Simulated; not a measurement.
# S4N4C4Ca2, PBE: a self-consistent calculation at fixed positions

Program: an electronic-structure code (development build), plane waves with its own PAW datasets. The cell matches entry 7222702 of the Crystallography Open Database, at 1.031 times its volume per atom.

## Input

Lengths are in Å, energies in eV and positions fractional. Keys for the starting density, mixing and convergence are left out.

```yaml
crystal:
  lattice:
    - [4.858187, 3.24519, 0.0]
    - [4.858187, -3.24519, 0.0]
    - [0.113814, 0.0, -7.952221]
  atoms:
    - { symbol: S, position: [0.7378, 0.8571, 0.32446] }
    - { symbol: S, position: [0.1429, 0.2622, 0.17554] }
    - { symbol: S, position: [0.2622, 0.1429, 0.67554] }
    - { symbol: S, position: [0.8571, 0.7378, 0.82446] }
    - { symbol: "N", position: [0.7714, 0.3418, 0.5504] }
    - { symbol: "N", position: [0.6582, 0.2286, 0.9496] }
    - { symbol: "N", position: [0.2286, 0.6582, 0.4496] }
    - { symbol: "N", position: [0.3418, 0.7714, 0.0504] }
    - { symbol: C, position: [0.9764, 0.256, 0.6015] }
    - { symbol: C, position: [0.744, 0.0236, 0.8985] }
    - { symbol: C, position: [0.0236, 0.744, 0.3985] }
    - { symbol: C, position: [0.256, 0.9764, 0.1015] }
    - { symbol: Ca, position: [0.59235, 0.40765, 0.25] }
    - { symbol: Ca, position: [0.40765, 0.59235, 0.75] }
kpoints:
  mp_grid: { grid: [4, 4, 3], shift: [0.5, 0.5, 0.0] }
magnetization:
  spin_polarized: false
scf:
  occupations: { method: fermi_dirac }
  lower_state_search: "off"
hamiltonian:
  pseudopotentials: { kind: paw }
  xc: pbe
basis:
  ecutwfc: 420
```

## Result

- Free energy: -9787.2362 eV per cell, -699.0883 eV per atom (its zero depends on the PAW datasets)
- Energy extrapolated to zero smearing: -9787.2362 eV per cell
- Valence electrons: 80
- k-points at the start of the run: 16
- Spin: not polarised

Electrons near each atom are the smooth valence density's integral over a sphere (radii in Å: S 1.32, N 1.02, C 1.06, Ca 1.40). The spheres may overlap, only waves up to 11 Å⁻¹ are summed, and the values aren't ionic charges.

| Atom | Electrons |
|---|---|
| S 1 | 5.63 |
| S 2 | 5.63 |
| S 3 | 5.63 |
| S 4 | 5.63 |
| N 5 | 5.32 |
| N 6 | 5.32 |
| N 7 | 5.32 |
| N 8 | 5.32 |
| C 9 | 4.77 |
| C 10 | 4.77 |
| C 11 | 4.77 |
| C 12 | 4.77 |
| Ca 13 | 8.31 |
| Ca 14 | 8.31 |

Long-wave Fourier components of the smooth valence density, as its integral over the cell times exp(-iG·r), in electrons:

| h k l | d, Å | Re | Im |
|---|---|---|---|
| 0 1 0 | 5.397 | -5.54 | 0.00 |
| 1 0 0 | 5.397 | -5.54 | 0.00 |
| 1 1 0 | 4.858 | 15.1 | 0.00 |
| 0 1 1 | 4.482 | 7.07 | 0.00 |
| 1 0 1 | 4.482 | -7.07 | 0.00 |
| 0 1 -1 | 4.449 | 8.32 | 0.00 |
| 1 0 -1 | 4.449 | -8.32 | 0.00 |
| 0 0 2 | 3.976 | -5.87 | 0.00 |
| 1 -1 0 | 3.245 | -1.19 | 0.00 |
| 0 1 2 | 3.213 | -4.74 | 0.00 |
| 1 0 2 | 3.213 | -4.74 | 0.00 |
| 0 1 -2 | 3.189 | 18.1 | 0.00 |
| 1 0 -2 | 3.189 | 18.1 | 0.00 |
| 1 1 2 | 3.099 | -16.2 | 0.00 |

This state isn't known to be the ground state.
